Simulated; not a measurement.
# TeFeSbO4ZnB, r2SCAN +U: a self-consistent calculation at fixed positions

Program: an electronic-structure code (development build), plane waves with its own PAW datasets. The cell is a stack of two films. It was generated, and needn't be a real material.

## Input

Lengths are in Å, energies in eV and positions fractional. Keys for the starting density, mixing and convergence are left out.

```yaml
crystal:
  lattice:
    - [4.516389, 0.033287, -0.014428]
    - [-2.142973, 3.715994, 0.019577]
    - [-0.026293, 0.026964, 8.107753]
  atoms:
    - { symbol: Te, position: [0.794929, 0.582411, 0.101272] }
    - { symbol: Fe, position: [0.129759, 0.259474, 0.323208], spin: 4.0 }
    - { symbol: Sb, position: [0.50236, 0.938728, 0.209622] }
    - { symbol: O, position: [0.954545, 0.992985, 0.749198] }
    - { symbol: O, position: [0.40245, 0.804156, 0.670799] }
    - { symbol: O, position: [0.762747, 0.342494, 0.59828] }
    - { symbol: O, position: [0.702051, 0.253046, 0.875321] }
    - { symbol: Zn, position: [0.032399, 0.760327, 0.60361] }
    - { symbol: B, position: [0.707981, 0.113105, 0.721354] }
  symmetry: { detect: false, time_reversal: true }
kpoints:
  mp_grid: { grid: [5, 5, 3], shift: [0.5, 0.0, 0.5] }
magnetization:
  spin_polarized: true
scf:
  occupations: { method: fermi_dirac }
  lower_state_search: "off"
hamiltonian:
  pseudopotentials: { kind: paw }
  xc: r2scan
  hubbard:
    projectors: all-electron-ortho-atomic
    sites: [{ species: Fe, l: d, u_eff: 6.93 }]
basis:
  ecutwfc: 500
```

## Result

- Free energy: -23725.0026 eV per cell, -2636.1114 eV per atom (its zero depends on the PAW datasets)
- Energy extrapolated to zero smearing: -23724.9470 eV per cell
- Valence electrons: 86
- k-points at the start of the run: 38
- Spin: collinear
- Total spin moment of the cell: about 1.5 μB

Electrons near each atom are the smooth valence density's integral over a sphere (radii in Å: Te 1.40, Fe 1.40, Sb 1.40, O 0.95, Zn 1.40, B 1.15). The spheres may overlap, only waves up to 11 Å⁻¹ are summed, and the values aren't ionic charges. The spin moments are the program's own, from other spheres that don't overlap.

| Atom | Electrons | Spin moment, μB |
|---|---|---|
| Te 1 | 14.16 | 0.00 |
| Fe 2 | 15.23 | 2.87 |
| Sb 3 | 13.38 | -0.02 |
| O 4 | 5.81 | -0.34 |
| O 5 | 5.87 | -0.32 |
| O 6 | 6.06 | -0.17 |
| O 7 | 5.76 | -0.17 |
| Zn 8 | 13.89 | -0.16 |
| B 9 | 6.08 | 0.01 |

Eigenvalues of the Hubbard occupation matrices (spin up; spin down):

- Fe 2 3d: 0.96 0.98 0.98 0.99 0.99; 0.01 0.01 0.03 0.91 0.95

Long-wave Fourier components of the smooth valence density, as its integral over the cell times exp(-iG·r), in electrons:

| h k l | d, Å | Re | Im |
|---|---|---|---|
| 0 0 1 | 8.107 | -4.36 | -7.55 |
| 0 0 2 | 4.054 | -19.5 | -19.7 |
| 1 0 0 | 3.929 | 9.66 | 9.74 |
| 1 -1 0 | 3.798 | -9.37 | -5.56 |
| 0 1 0 | 3.732 | 4.98 | 0.57 |
| 1 0 -1 | 3.539 | -3.11 | 8.34 |
| 1 0 1 | 3.533 | -17.4 | 19.5 |
| 1 -1 -1 | 3.451 | -9.78 | 1.83 |
| 1 -1 1 | 3.428 | 8.33 | -11.2 |
| 0 1 1 | 3.399 | -11.1 | 4.38 |
| 0 1 -1 | 3.381 | 3.37 | -1.91 |
| 1 0 -2 | 2.825 | -7.65 | 5.93 |
| 1 0 2 | 2.818 | 14.9 | 9.09 |
| 1 -1 -2 | 2.784 | 18.4 | -27.3 |

This state isn't known to be the ground state.
